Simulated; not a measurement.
# ErB6, r2SCAN +U: a self-consistent calculation at fixed positions

Program: an electronic-structure code (development build), plane waves with its own PAW datasets. The cell is a slab in vacuum. It was generated, and needn't be a real material.

## Input

Lengths are in Å, energies in eV and positions fractional. Keys for the starting density, mixing and convergence are left out.

```yaml
crystal:
  lattice:
    - [4.126459, 0.0, 0.0]
    - [0.065378, -4.139655, 0.0]
    - [0.0, 0.0, 12.003875]
  atoms:
    - { symbol: Er, position: [0.968114, 1.9e-05, 0.11609] }
    - { symbol: B, position: [0.527956, 0.209982, 0.285857] }
    - { symbol: B, position: [0.463921, 0.801167, 0.284325] }
    - { symbol: B, position: [0.163499, 0.552195, 0.280585] }
    - { symbol: B, position: [0.832433, 0.492255, 0.292176] }
    - { symbol: B, position: [0.463874, 0.49223, 0.195123] }
    - { symbol: B, position: [0.474364, 0.4862, 0.057271] }
kpoints:
  mp_grid: { grid: [4, 4, 1], shift: [0.0, 0.5, 0.0] }
magnetization:
  spin_polarized: false
scf:
  occupations: { method: gaussian, width: 0.0133 }
hamiltonian:
  pseudopotentials: { kind: paw }
  xc: r2scan
  hubbard: { projectors: atomic, sites: [{ species: Er, l: f, u_eff: 3.75 }] }
basis:
  ecutwfc: 500
```

## Result

- Free energy: -13029.4974 eV per cell, -1861.3568 eV per atom (its zero depends on the PAW datasets)
- Energy extrapolated to zero smearing: -13029.4972 eV per cell
- Valence electrons: 40
- k-points at the start of the run: 8
- Spin: not polarised

Electrons near each atom are the smooth valence density's integral over a sphere (radii in Å: Er 1.40, B 1.15). The spheres may overlap, only waves up to 11 Å⁻¹ are summed, and the values aren't ionic charges.

| Atom | Electrons |
|---|---|
| Er 1 | 19.89 |
| B 2 | 3.18 |
| B 3 | 3.27 |
| B 4 | 3.72 |
| B 5 | 3.39 |
| B 6 | 3.79 |
| B 7 | 2.48 |

Eigenvalues of the Hubbard occupation matrices (for one spin):

- Er 1 4f: 0.00 0.96 0.97 0.98 1.00 1.00 1.00

Long-wave Fourier components of the smooth valence density, as its integral over the cell times exp(-iG·r), in electrons:

| h k l | d, Å | Re | Im |
|---|---|---|---|
| 0 0 1 | 12.004 | 16.9 | -28.9 |
| 0 0 2 | 6.002 | -6.84 | -18.0 |
| 0 1 0 | 4.140 | 10.3 | 0.26 |
| 1 0 0 | 4.126 | 11.1 | 2.56 |
| 0 0 3 | 4.001 | -5.93 | -8.29 |
| 0 1 1 | 3.913 | 10.9 | -6.46 |
| 0 1 -1 | 3.913 | 10.2 | 5.91 |
| 1 0 1 | 3.902 | 11.7 | -4.96 |
| 1 0 -1 | 3.902 | 8.49 | 8.89 |
| 0 1 2 | 3.408 | 3.54 | -14.9 |
| 0 1 -2 | 3.408 | 4.13 | 14.0 |
| 1 0 2 | 3.400 | 5.61 | -13.1 |
| 1 0 -2 | 3.400 | 0.53 | 14.4 |
| 0 0 4 | 3.001 | -10.3 | -7.33 |

This state isn't known to be the ground state.
